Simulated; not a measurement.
# Ta6Sb2, PBEsol: a self-consistent calculation at fixed positions

Program: an electronic-structure code (development build), plane waves with its own PAW datasets. The cell matches entry 1538657 of the Crystallography Open Database, at 1.003 times its volume per atom.

## Input

Lengths are in Å, energies in eV and positions fractional. Keys for the starting density, mixing and convergence are left out.

```yaml
crystal:
  lattice:
    - [5.269979, 0.0, 0.0]
    - [0.0, 5.269979, 0.0]
    - [0.0, 0.0, 5.269979]
  atoms:
    - { symbol: Ta, position: [0.25, 0.0, 0.5] }
    - { symbol: Ta, position: [0.5, 0.75, 0.0] }
    - { symbol: Ta, position: [0.75, 0.0, 0.5] }
    - { symbol: Ta, position: [0.5, 0.25, 0.0] }
    - { symbol: Ta, position: [0.0, 0.5, 0.75] }
    - { symbol: Ta, position: [0.0, 0.5, 0.25] }
    - { symbol: Sb, position: [0.0, 0.0, 0.0] }
    - { symbol: Sb, position: [0.5, 0.5, 0.5] }
kpoints:
  mp_grid: { grid: [4, 4, 4], shift: [0.5, 0.5, 0.5] }
magnetization:
  spin_polarized: false
scf:
  occupations: { method: gaussian, width: 0.1879 }
  lower_state_search: "off"
hamiltonian:
  pseudopotentials: { kind: paw }
  xc: pbesol
basis:
  ecutwfc: 420
```

## Result

- Free energy: -71656.3662 eV per cell, -8957.0458 eV per atom (its zero depends on the PAW datasets)
- Energy extrapolated to zero smearing: -71656.3346 eV per cell
- Valence electrons: 108
- k-points at the start of the run: 4
- Spin: not polarised

Electrons near each atom are the smooth valence density's integral over a sphere (radii in Å: Ta 1.40, Sb 1.40). The spheres may overlap, only waves up to 11 Å⁻¹ are summed, and the values aren't ionic charges.

| Atom | Electrons |
|---|---|
| Ta 1 | 11.37 |
| Ta 2 | 11.37 |
| Ta 3 | 11.37 |
| Ta 4 | 11.37 |
| Ta 5 | 11.37 |
| Ta 6 | 11.37 |
| Sb 7 | 13.43 |
| Sb 8 | 13.43 |

Long-wave Fourier components of the smooth valence density, as its integral over the cell times exp(-iG·r), in electrons:

| h k l | d, Å | Re | Im |
|---|---|---|---|
| 0 1 1 | 3.726 | 4.23 | 0.00 |
| 0 1 -1 | 3.726 | 4.23 | 0.00 |
| 1 0 1 | 3.726 | 4.23 | 0.00 |
| 1 0 -1 | 3.726 | 4.23 | 0.00 |
| 1 1 0 | 3.726 | 4.23 | 0.00 |
| 1 -1 0 | 3.726 | 4.23 | 0.00 |
| 0 0 2 | 2.635 | 27.1 | 0.00 |
| 0 2 0 | 2.635 | 27.1 | 0.00 |
| 2 0 0 | 2.635 | 27.1 | 0.00 |
| 0 1 2 | 2.357 | 18.5 | 0.00 |
| 0 1 -2 | 2.357 | 18.5 | 0.00 |
| 0 2 1 | 2.357 | -18.5 | 0.00 |
| 0 2 -1 | 2.357 | -18.5 | 0.00 |
| 1 0 2 | 2.357 | -18.5 | 0.00 |

This state isn't known to be the ground state.
